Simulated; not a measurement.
# Cd3Y, a composed functional: a self-consistent calculation at fixed positions

Program: an electronic-structure code (development build), plane waves with its own PAW datasets. The cell is a known structure type with other elements put in, at an estimated volume. It was generated, and needn't be a real material.

## Input

Lengths are in Å, energies in eV and positions fractional. Keys for the starting density, mixing and convergence are left out.

```yaml
crystal:
  lattice:
    - [4.457202, 0.0, 0.0]
    - [0.0, 4.457202, 0.0]
    - [0.0, 0.0, 4.457202]
  atoms:
    - { symbol: Cd, position: [0.0, 0.5, 0.5] }
    - { symbol: Cd, position: [0.5, 0.0, 0.5] }
    - { symbol: Cd, position: [0.5, 0.5, 0.0] }
    - { symbol: "Y", position: [0.0, 0.0, 0.0] }
kpoints:
  mp_grid: { grid: [4, 4, 4], shift: [0.0, 0.0, 0.0] }
magnetization:
  spin_polarized: false
scf:
  occupations: { method: fermi_dirac, width: 0.0128 }
  lower_state_search: "off"
hamiltonian:
  pseudopotentials: { kind: paw }
  xc: { exchange: r2scan, correlation: pbe }
basis:
  ecutwfc: 500
```

## Result

- Free energy: -28663.5115 eV per cell, -7165.8779 eV per atom (its zero depends on the PAW datasets)
- Energy extrapolated to zero smearing: -28663.5098 eV per cell
- Valence electrons: 71
- k-points at the start of the run: 10
- Spin: not polarised

Electrons near each atom are the smooth valence density's integral over a sphere (radii in Å: Cd 1.40, Y 1.40). The spheres may overlap, only waves up to 11 Å⁻¹ are summed, and the values aren't ionic charges.

| Atom | Electrons |
|---|---|
| Cd 1 | 18.82 |
| Cd 2 | 18.82 |
| Cd 3 | 18.82 |
| Y 4 | 8.89 |

Long-wave Fourier components of the smooth valence density, as the integral over the cell of the density times exp(-iG·r), in electrons:

| h k l | d, Å | Re | Im |
|---|---|---|---|
| 0 0 1 | 4.457 | -8.94 | 0.00 |
| 0 1 0 | 4.457 | -8.94 | 0.00 |
| 1 0 0 | 4.457 | -8.94 | 0.00 |
| 0 1 1 | 3.152 | -8.47 | 0.00 |
| 0 1 -1 | 3.152 | -8.47 | 0.00 |
| 1 0 1 | 3.152 | -8.47 | 0.00 |
| 1 0 -1 | 3.152 | -8.47 | 0.00 |
| 1 1 0 | 3.152 | -8.47 | 0.00 |
| 1 -1 0 | 3.152 | -8.47 | 0.00 |
| 1 1 1 | 2.573 | 40.1 | 0.00 |
| 1 1 -1 | 2.573 | 40.1 | 0.00 |
| 1 -1 1 | 2.573 | 40.1 | 0.00 |
| 1 -1 -1 | 2.573 | 40.1 | 0.00 |
| 0 0 2 | 2.229 | 34.8 | 0.00 |

This state isn't known to be the ground state.
